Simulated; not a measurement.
# O6W2, r2SCAN +U with spin-orbit coupling: a self-consistent calculation at fixed positions

Program: an electronic-structure code (development build), plane waves with its own PAW datasets. The cell is strained, with displaced atoms. It was generated, and needn't be a real material.

## Input

Lengths are in Å, energies in eV and positions fractional. Keys for the starting density, mixing and convergence are left out.

```yaml
crystal:
  lattice:
    - [5.71529312, 0.0035199, 0.01500618]
    - [0.0035199, 5.70849269, 0.00520905]
    - [0.01011122, 0.00350988, 3.81871193]
  atoms:
    - { symbol: O, position: [0.24902744, 0.25469628, 0.47220933] }
    - { symbol: O, position: [0.75284457, 0.74626567, 0.52912273] }
    - { symbol: W, position: [0.25173157, 0.25303658, 0.92315405], spin: 1, spin_axis: [0.00265, 0.00092, 1.0] }
    - { symbol: W, position: [0.75168138, 0.74999074, 0.07398299], spin: 1, spin_axis: [0.00265, 0.00092, 1.0] }
    - { symbol: O, position: [0.99782097, 0.99757528, 0.99911395] }
    - { symbol: O, position: [0.49832798, 0.00086733, 0.99810588] }
    - { symbol: O, position: [0.50033798, 0.49752713, 0.00297603] }
    - { symbol: O, position: [0.99971344, 0.50104611, 0.0045619] }
kpoints:
  mp_grid: { grid: [3, 3, 5], shift: [0.5, 0.5, 0.5] }
magnetization:
  noncollinear: true
  spin_orbit: true
scf:
  occupations: { method: fermi_dirac, width: 0.0101 }
hamiltonian:
  pseudopotentials: { kind: paw_fr }
  xc: r2scan
  hubbard:
    projectors: all-electron-ortho-atomic
    sites: [{ species: W, l: d, u_eff: 2.87 }]
basis:
  ecutwfc: 500
```

## Result

- Free energy: -24151.4165 eV per cell, -3018.9271 eV per atom (its zero depends on the PAW datasets)
- Energy extrapolated to zero smearing: -24151.4165 eV per cell
- Valence electrons: 64
- k-points at the start of the run: 45
- Spin: spinor wavefunctions, with every site's spin moment under 0.01 μB

Electrons near each atom are the smooth valence density's integral over a sphere (radii in Å: O 0.95, W 1.40). The spheres may overlap, only waves up to 11 Å⁻¹ are summed, and the values aren't ionic charges.

| Atom | Electrons |
|---|---|
| O 1 | 5.88 |
| O 2 | 5.87 |
| W 3 | 12.90 |
| W 4 | 12.87 |
| O 5 | 5.67 |
| O 6 | 5.67 |
| O 7 | 5.68 |
| O 8 | 5.68 |

Eigenvalues of the Hubbard occupation matrices (spin and orbital together):

- W 3 5d: 0.32 0.32 0.34 0.34 0.35 0.35 0.37 0.37 0.39 0.39
- W 4 5d: 0.32 0.32 0.34 0.34 0.35 0.35 0.37 0.37 0.39 0.39

Long-wave Fourier components of the smooth valence density, as the integral over the cell of the density times exp(-iG·r), in electrons:

| h k l | d, Å | Re | Im |
|---|---|---|---|
| 1 0 0 | 5.715 | 0.13 | 0.05 |
| 0 1 0 | 5.708 | -0.50 | 0.01 |
| 1 1 0 | 4.041 | -28.3 | 0.70 |
| 1 -1 0 | 4.036 | 28.2 | -0.29 |
| 0 0 1 | 3.819 | 25.8 | 0.03 |
| 1 0 1 | 3.183 | 5.11 | -0.05 |
| 0 1 1 | 3.177 | 5.32 | 0.30 |
| 0 1 -1 | 3.171 | -5.08 | -0.17 |
| 1 0 -1 | 3.167 | -5.30 | 0.24 |
| 2 0 0 | 2.858 | -4.56 | 0.62 |
| 0 2 0 | 2.854 | -4.54 | 0.48 |
| 1 1 1 | 2.783 | -3.05 | 0.23 |
| 1 -1 1 | 2.777 | 3.00 | -0.03 |
| 1 -1 -1 | 2.771 | 2.99 | -0.34 |

This state isn't known to be the ground state.
